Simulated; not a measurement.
# V2P2Na2O10, a composed functional: a self-consistent calculation at fixed positions

Program: an electronic-structure code (development build), plane waves with its own PAW datasets. The cell is strained, with displaced atoms. It was generated, and needn't be a real material.

## Input

Lengths are in Å, energies in eV and positions fractional. Keys for the starting density, mixing and convergence are left out.

```yaml
crystal:
  lattice:
    - [6.526175, -0.002766, -0.087204]
    - [-0.003586, 8.559031, 0.18509]
    - [-3.121354, 0.142175, 6.592937]
  atoms:
    - { symbol: V, position: [0.753153, 0.268978, 0.025784] }
    - { symbol: V, position: [0.24507, 0.747882, 0.961337] }
    - { symbol: P, position: [0.261198, 0.434759, 0.243728] }
    - { symbol: P, position: [0.759525, 0.950917, 0.741984] }
    - { symbol: Na, position: [0.245628, 0.417105, 0.696781] }
    - { symbol: Na, position: [0.743017, 0.9133, 0.295536] }
    - { symbol: O, position: [0.738147, 0.18753, 0.732494] }
    - { symbol: O, position: [0.225665, 0.674527, 0.244047] }
    - { symbol: O, position: [0.85364, 0.039037, 0.115149] }
    - { symbol: O, position: [0.16111, 0.535122, 0.860832] }
    - { symbol: O, position: [0.045787, 0.327187, 0.081493] }
    - { symbol: O, position: [0.927058, 0.824358, 0.896621] }
    - { symbol: O, position: [0.651252, 0.446232, 0.889602] }
    - { symbol: O, position: [0.346051, 0.966056, 0.134788] }
    - { symbol: O, position: [0.43168, 0.174121, 0.887829] }
    - { symbol: O, position: [0.577843, 0.683492, 0.112051] }
kpoints:
  mp_grid: { grid: [3, 2, 3], shift: [0.0, 0.5, 0.0] }
magnetization:
  spin_polarized: false
scf:
  occupations: { method: fermi_dirac, width: 0.0647 }
  lower_state_search: "off"
hamiltonian:
  pseudopotentials: { kind: paw }
  xc: { exchange: pbe, correlation: pbe }
basis:
  ecutwfc: 420
```

## Result

- Free energy: -15968.0011 eV per cell, -998.0001 eV per atom (its zero depends on the PAW datasets)
- Energy extrapolated to zero smearing: -15967.9155 eV per cell
- Valence electrons: 114
- k-points at the start of the run: 9
- Spin: not polarised

Electrons near each atom are the smooth valence density's integral over a sphere (radii in Å: V 1.40, P 1.39, Na 1.40, O 0.95). The spheres may overlap, only waves up to 11 Å⁻¹ are summed, and the values aren't ionic charges.

| Atom | Electrons |
|---|---|
| V 1 | 12.93 |
| V 2 | 12.09 |
| P 3 | 4.59 |
| P 4 | 5.15 |
| Na 5 | 8.67 |
| Na 6 | 8.44 |
| O 7 | 5.38 |
| O 8 | 5.38 |
| O 9 | 5.43 |
| O 10 | 5.50 |
| O 11 | 5.70 |
| O 12 | 5.75 |
| O 13 | 5.52 |
| O 14 | 5.28 |
| O 15 | 5.33 |
| O 16 | 5.36 |

Long-wave Fourier components of the smooth valence density, as its integral over the cell times exp(-iG·r), in electrons:

| h k l | d, Å | Re | Im |
|---|---|---|---|
| 0 1 0 | 8.553 | -1.52 | -0.98 |
| 0 0 1 | 6.546 | 51.5 | 1.35 |
| 1 0 0 | 5.861 | 0.78 | 0.99 |
| 1 0 -1 | 5.822 | -0.82 | 0.55 |
| 0 1 1 | 5.310 | 11.0 | -11.9 |
| 0 1 -1 | 5.093 | -14.2 | 11.1 |
| 1 1 0 | 4.875 | 16.1 | 23.3 |
| 1 -1 -1 | 4.859 | -29.7 | -3.66 |
| 1 -1 0 | 4.795 | -17.7 | 21.1 |
| 1 1 -1 | 4.767 | 33.5 | -6.85 |
| 0 2 0 | 4.277 | -9.10 | 11.3 |
| 0 2 1 | 3.653 | -16.9 | -1.55 |
| 1 0 1 | 3.642 | 5.48 | 1.19 |
| 1 0 -2 | 3.614 | 0.85 | 3.22 |

This state isn't known to be the ground state.
